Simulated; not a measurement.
# ReAg2Cl6, PBEsol +U: a self-consistent calculation at fixed positions

Program: an electronic-structure code (development build), plane waves with its own PAW datasets. The cell is strained, with displaced atoms. It was generated, and needn't be a real material.

## Input

Lengths are in Å, energies in eV and positions fractional. Keys for the starting density, mixing and convergence are left out.

```yaml
crystal:
  lattice:
    - [6.545778, 0.001162, -0.012056]
    - [-3.271883, 5.59242, -0.025103]
    - [-3.282783, 1.833254, 5.442008]
  atoms:
    - { symbol: Re, position: [0.515866, 0.501978, 0.512294] }
    - { symbol: Ag, position: [0.760078, 0.222278, 0.314377] }
    - { symbol: Ag, position: [0.234929, 0.764636, 0.706398] }
    - { symbol: Cl, position: [0.37436, 0.26127, 0.263397] }
    - { symbol: Cl, position: [0.732253, 0.836789, 0.261185] }
    - { symbol: Cl, position: [0.159088, 0.632048, 0.257848] }
    - { symbol: Cl, position: [0.623372, 0.726074, 0.74131] }
    - { symbol: Cl, position: [0.284447, 0.160697, 0.762442] }
    - { symbol: Cl, position: [0.849782, 0.380731, 0.741819] }
kpoints:
  mp_grid: { grid: [4, 4, 4], shift: [0.5, 0.5, 0.0] }
magnetization:
  spin_polarized: true
scf:
  occupations: { method: fermi_dirac }
hamiltonian:
  pseudopotentials: { kind: paw }
  xc: pbesol
  hubbard:
    projectors: all-electron-ortho-atomic
    sites:
      - { species: Re, l: d, u_eff: 2.85 }
      - { species: Cl, l: p, u_eff: 0.0 }
    v: [{ species: [Re, Cl], l: [d, p], v: 1.31, r_cut: 2.669 }]
basis:
  ecutwfc: 420
```

## Result

- Free energy: -32150.1449 eV per cell, -3572.2383 eV per atom (its zero depends on the PAW datasets)
- Energy extrapolated to zero smearing: -32150.1449 eV per cell
- Valence electrons: 95
- k-points at the start of the run: 32
- Spin: collinear
- Total spin moment of the cell: about -3.0 μB

Electrons near each atom are the smooth valence density's integral over a sphere (radii in Å: Re 1.40, Ag 1.40, Cl 1.28). The spheres may overlap, only waves up to 11 Å⁻¹ are summed, and the values aren't ionic charges. The spin moments are the program's own, from other spheres that don't overlap.

| Atom | Electrons | Spin moment, μB |
|---|---|---|
| Re 1 | 13.93 | -1.53 |
| Ag 2 | 17.89 | -0.02 |
| Ag 3 | 17.90 | -0.03 |
| Cl 4 | 6.27 | -0.05 |
| Cl 5 | 6.29 | -0.06 |
| Cl 6 | 6.23 | -0.04 |
| Cl 7 | 6.34 | -0.08 |
| Cl 8 | 6.25 | -0.05 |
| Cl 9 | 6.34 | -0.07 |

Long-wave Fourier components of the smooth valence density, as its integral over the cell times exp(-iG·r), in electrons:

| h k l | d, Å | Re | Im |
|---|---|---|---|
| 0 0 1 | 5.446 | -24.4 | 1.60 |
| 1 -1 -1 | 5.335 | -10.2 | 0.01 |
| 1 0 0 | 5.325 | -12.8 | 1.05 |
| 0 1 0 | 5.309 | -10.9 | 0.64 |
| 1 0 -1 | 4.666 | -13.2 | -3.01 |
| 1 -1 0 | 4.651 | -13.9 | -1.10 |
| 0 1 1 | 4.591 | -13.2 | -1.39 |
| 0 1 -1 | 3.316 | 28.6 | 3.22 |
| 1 -1 -2 | 3.306 | 27.9 | 2.73 |
| 1 0 1 | 3.296 | 29.1 | -3.56 |
| 2 -1 -1 | 3.273 | 24.9 | 0.79 |
| 1 1 0 | 3.240 | 24.8 | 0.54 |
| 1 -2 -1 | 3.239 | 26.2 | 0.16 |
| 1 0 -2 | 2.840 | 6.67 | 1.94 |

This state isn't known to be the ground state.
